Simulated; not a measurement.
# O3BaZr, r2SCAN: a self-consistent calculation at fixed positions

Program: an electronic-structure code (development build), plane waves with its own PAW datasets. The cell is a known structure type with other elements put in, at an estimated volume, with no exact symmetry. It was generated, and needn't be a real material.

## Input

Lengths are in Å, energies in eV and positions fractional. Keys for the starting density, mixing and convergence are left out.

```yaml
crystal:
  lattice:
    - [4.19193318, 0.00526179, -0.01554445]
    - [0.00526179, 4.28385618, 0.01432678]
    - [-0.01554445, 0.01432678, 4.2261489]
  atoms:
    - { symbol: O, position: [0.024662, 0.522076, 0.481735] }
    - { symbol: O, position: [0.486151, 0.000549, 0.51269] }
    - { symbol: O, position: [0.487582, 0.477441, 0.988143] }
    - { symbol: Ba, position: [0.993078, 0.019706, 0.01314] }
    - { symbol: Zr, position: [0.52711, 0.51248, 0.478143] }
kpoints:
  mp_grid: { grid: [4, 4, 4], shift: [0.5, 0.5, 0.0] }
magnetization:
  spin_polarized: false
scf:
  occupations: { method: fermi_dirac }
  lower_state_search: "off"
hamiltonian:
  pseudopotentials: { kind: paw }
  xc: r2scan
basis:
  ecutwfc: 500
```

## Result

- Free energy: -11875.1503 eV per cell, -2375.0301 eV per atom (its zero depends on the PAW datasets)
- Energy extrapolated to zero smearing: -11875.1503 eV per cell
- Valence electrons: 40
- k-points at the start of the run: 32
- Spin: not polarised

Electrons near each atom are the smooth valence density's integral over a sphere (radii in Å: O 0.95, Ba 1.40, Zr 1.40). The spheres may overlap, only waves up to 11 Å⁻¹ are summed, and the values aren't ionic charges.

| Atom | Electrons |
|---|---|
| O 1 | 5.75 |
| O 2 | 5.72 |
| O 3 | 5.74 |
| Ba 4 | 7.36 |
| Zr 5 | 10.29 |

Long-wave Fourier components of the smooth valence density, as its integral over the cell times exp(-iG·r), in electrons:

| h k l | d, Å | Re | Im |
|---|---|---|---|
| 0 1 0 | 4.284 | -7.65 | -0.10 |
| 0 0 1 | 4.226 | -7.63 | -1.33 |
| 1 0 0 | 4.192 | -7.64 | -0.15 |
| 0 1 1 | 3.019 | 4.75 | -1.08 |
| 1 1 0 | 3.000 | 4.57 | 0.23 |
| 0 1 -1 | 2.998 | 4.40 | -3.22 |
| 1 -1 0 | 2.992 | 4.57 | -0.60 |
| 1 0 -1 | 2.987 | 4.41 | 0.62 |
| 1 0 1 | 2.965 | 4.59 | -0.80 |
| 1 -1 -1 | 2.454 | 9.25 | 1.18 |
| 1 1 -1 | 2.447 | 9.22 | 1.37 |
| 1 1 1 | 2.446 | 9.07 | 0.62 |
| 1 -1 1 | 2.431 | 9.18 | 0.43 |
| 0 2 0 | 2.142 | 14.7 | -0.88 |

This state isn't known to be the ground state.
